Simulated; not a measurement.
# Mg2Tl2, a composed functional: a self-consistent calculation at fixed positions

Program: an electronic-structure code (development build), plane waves with its own PAW datasets. The cell is disordered. It was generated, and needn't be a real material.

## Input

Lengths are in Å, energies in eV and positions fractional. Keys for the starting density, mixing and convergence are left out.

```yaml
crystal:
  lattice:
    - [5.173508, -0.417624, -0.533193]
    - [0.685903, 4.376844, -0.152479]
    - [0.3278, 1.082379, 4.507281]
  atoms:
    - { symbol: Mg, position: [0.923968, 0.370851, 0.348476] }
    - { symbol: Mg, position: [0.573977, 0.302191, 0.843795] }
    - { symbol: Tl, position: [0.412318, 0.748882, 0.26874] }
    - { symbol: Tl, position: [0.002195, 0.776911, 0.777768] }
kpoints:
  mp_grid: { grid: [4, 4, 4], shift: [0.5, 0.5, 0.5] }
magnetization:
  spin_polarized: false
scf:
  occupations: { method: fermi_dirac }
  lower_state_search: "off"
hamiltonian:
  pseudopotentials: { kind: paw }
  xc: { exchange: slater, correlation: pbe }
basis:
  ecutwfc: 420
```

## Result

- Free energy: -25880.0575 eV per cell, -6470.0144 eV per atom (its zero depends on the PAW datasets)
- Energy extrapolated to zero smearing: -25880.0234 eV per cell
- Valence electrons: 46
- k-points at the start of the run: 32
- Spin: not polarised

Electrons near each atom are the smooth valence density's integral over a sphere (radii in Å: Mg 1.40, Tl 1.40). The spheres may overlap, only waves up to 11 Å⁻¹ are summed, and the values aren't ionic charges.

| Atom | Electrons |
|---|---|
| Mg 1 | 8.88 |
| Mg 2 | 8.81 |
| Tl 3 | 11.30 |
| Tl 4 | 11.32 |

Long-wave Fourier components of the smooth valence density, as its integral over the cell times exp(-iG·r), in electrons:

| h k l | d, Å | Re | Im |
|---|---|---|---|
| 1 0 0 | 5.191 | 1.49 | 2.28 |
| 0 0 1 | 4.536 | 0.33 | 0.06 |
| 0 1 0 | 4.319 | -6.69 | 4.99 |
| 1 0 -1 | 3.532 | -1.34 | -3.40 |
| 0 1 1 | 3.523 | 3.57 | 3.23 |
| 1 1 0 | 3.477 | 8.89 | -0.89 |
| 1 0 1 | 3.310 | -9.15 | 3.49 |
| 1 -1 0 | 3.182 | -10.5 | -5.76 |
| 1 1 1 | 2.946 | -18.0 | 11.8 |
| 1 -1 -1 | 2.885 | -15.6 | -15.8 |
| 0 1 -1 | 2.841 | 0.20 | -3.51 |
| 1 1 -1 | 2.605 | 22.8 | 4.36 |
| 2 0 0 | 2.595 | 16.1 | 5.06 |
| 1 -1 1 | 2.393 | 19.6 | 1.47 |

This state isn't known to be the ground state.
